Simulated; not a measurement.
# Sm2Si2Au2, PBE: a self-consistent calculation at fixed positions

Program: an electronic-structure code (development build), plane waves with its own PAW datasets. The cell is a known structure type with other elements put in, at an estimated volume. It was generated, and needn't be a real material.

## Input

Lengths are in Å, energies in eV and positions fractional. Keys for the starting density, mixing and convergence are left out.

```yaml
crystal:
  lattice:
    - [8.75922036, 0.0, 0.0]
    - [-2.1898056, 3.79285767, 0.0]
    - [0.0, 0.0, 4.14679677]
  atoms:
    - { symbol: Sm, position: [0.0, 0.0, 0.0], spin: 5.0 }
    - { symbol: Sm, position: [0.5, 0.0, 0.0], spin: 5.0 }
    - { symbol: Si, position: [0.16665, 0.6667, 0.5] }
    - { symbol: Si, position: [0.66665, 0.6667, 0.5] }
    - { symbol: Au, position: [0.33335, 0.3333, 0.5] }
    - { symbol: Au, position: [0.83335, 0.3333, 0.5] }
kpoints:
  mp_grid: { grid: [3, 5, 4], shift: [0.0, 0.0, 0.5] }
magnetization:
  spin_polarized: true
scf:
  occupations: { method: fermi_dirac }
hamiltonian:
  pseudopotentials: { kind: paw }
  xc: pbe
basis:
  ecutwfc: 420
```

## Result

- Free energy: -44063.8483 eV per cell, -7343.9747 eV per atom (its zero depends on the PAW datasets)
- Energy extrapolated to zero smearing: -44063.5674 eV per cell
- Valence electrons: 78
- k-points at the start of the run: 30 (the crystal's symmetry wasn't imposed)
- Spin: collinear
- Total spin moment of the cell: about 11.6 μB

Electrons near each atom are the smooth valence density's integral over a sphere (radii in Å: Sm 1.40, Si 1.40, Au 1.40). The spheres may overlap, only waves up to 11 Å⁻¹ are summed, and the values aren't ionic charges. The spin moments are the program's own, from other spheres that don't overlap.

| Atom | Electrons | Spin moment, μB |
|---|---|---|
| Sm 1 | 13.68 | 5.60 |
| Sm 2 | 13.68 | 5.60 |
| Si 3 | 3.38 | -0.03 |
| Si 4 | 3.38 | -0.03 |
| Au 5 | 17.99 | -0.01 |
| Au 6 | 17.99 | -0.01 |

Long-wave Fourier components of the smooth valence density, as the integral over the cell of the density times exp(-iG·r), in electrons:

| h k l | d, Å | Re | Im |
|---|---|---|---|
| 0 0 1 | 4.147 | -10.9 | 0.00 |
| 0 1 0 | 3.793 | 5.41 | -20.8 |
| 2 -1 0 | 3.793 | 5.39 | -20.8 |
| 2 0 0 | 3.793 | 5.40 | 20.8 |
| 0 1 1 | 2.799 | 28.0 | 17.5 |
| 0 1 -1 | 2.799 | 28.0 | 17.5 |
| 2 -1 1 | 2.799 | 28.0 | 17.5 |
| 2 -1 -1 | 2.799 | 28.0 | 17.5 |
| 2 0 1 | 2.799 | 28.0 | -17.5 |
| 2 0 -1 | 2.799 | 28.0 | -17.5 |
| 2 -2 0 | 2.190 | 28.5 | -0.01 |
| 2 1 0 | 2.190 | 28.5 | 0.00 |
| 4 -1 0 | 2.190 | 28.5 | -0.01 |
| 0 0 2 | 2.073 | 25.9 | 0.00 |

This state isn't known to be the ground state. An open f shell has many self-consistent states, and a run often ends in a higher one.
